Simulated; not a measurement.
# CrSe2FN2Al2, r2SCAN: a self-consistent calculation at fixed positions

Program: an electronic-structure code (development build), plane waves with its own PAW datasets. The cell is a stack of two films. It was generated, and needn't be a real material.

## Input

Lengths are in Å, energies in eV and positions fractional. Keys for the starting density, mixing and convergence are left out.

```yaml
crystal:
  lattice:
    - [3.225578, 0.006751, 0.002695]
    - [0.913895, 2.95946, 0.003258]
    - [0.009597, 0.009628, 11.270733]
  atoms:
    - { symbol: Cr, position: [0.505992, 0.839269, 0.580745] }
    - { symbol: Se, position: [0.824514, 0.174872, 0.074765] }
    - { symbol: Se, position: [0.164051, 0.536413, 0.433441] }
    - { symbol: F, position: [0.479004, 0.855202, 0.253905] }
    - { symbol: "N", position: [0.743084, 0.522816, 0.750053] }
    - { symbol: "N", position: [0.258486, 0.022586, 0.895718] }
    - { symbol: Al, position: [0.259484, 0.042858, 0.758639] }
    - { symbol: Al, position: [0.752161, 0.528256, 0.896476] }
kpoints:
  mp_grid: { grid: [6, 6, 2], shift: [0.5, 0.5, 0.5] }
magnetization:
  spin_polarized: true
scf:
  occupations: { method: fermi_dirac }
hamiltonian:
  pseudopotentials: { kind: paw }
  xc: r2scan
basis:
  ecutwfc: 500
```

## Result

- Free energy: -16995.4466 eV per cell, -2124.4308 eV per atom (its zero depends on the PAW datasets)
- Energy extrapolated to zero smearing: -16995.4155 eV per cell
- Valence electrons: 69
- k-points at the start of the run: 36
- Spin: collinear
- Total spin moment of the cell: about 3.4 μB

Electrons near each atom are the smooth valence density's integral over a sphere (radii in Å: Cr 1.40, Se 1.40, F 0.96, N 1.02, Al 1.40). The spheres may overlap, only waves up to 11 Å⁻¹ are summed, and the values aren't ionic charges. The spin moments are the program's own, from other spheres that don't overlap.

| Atom | Electrons | Spin moment, μB |
|---|---|---|
| Cr 1 | 13.48 | 2.89 |
| Se 2 | 14.77 | 0.01 |
| Se 3 | 14.92 | -0.28 |
| F 4 | 6.58 | -0.09 |
| N 5 | 5.26 | 0.09 |
| N 6 | 5.31 | 0.01 |
| Al 7 | 4.53 | 0.02 |
| Al 8 | 4.16 | 0.00 |

Long-wave Fourier components of the smooth valence density, as its integral over the cell times exp(-iG·r), in electrons:

| h k l | d, Å | Re | Im |
|---|---|---|---|
| 0 0 1 | 11.271 | -6.19 | -1.60 |
| 0 0 2 | 5.635 | 12.8 | -4.54 |
| 0 0 3 | 3.757 | -4.13 | -7.26 |
| 1 0 0 | 3.080 | -4.85 | -0.14 |
| 1 0 1 | 2.972 | 5.89 | 10.4 |
| 1 0 -1 | 2.970 | 8.82 | 18.2 |
| 0 1 0 | 2.958 | 2.67 | 5.06 |
| 0 1 1 | 2.862 | 8.79 | -17.8 |
| 0 1 -1 | 2.860 | 14.5 | -17.6 |
| 0 0 4 | 2.818 | -2.13 | -6.58 |
| 1 0 2 | 2.704 | 23.4 | 3.74 |
| 1 0 -2 | 2.701 | -10.0 | -10.4 |
| 0 1 2 | 2.621 | -3.29 | -15.9 |
| 0 1 -2 | 2.617 | 1.29 | 7.20 |

This state isn't known to be the ground state.
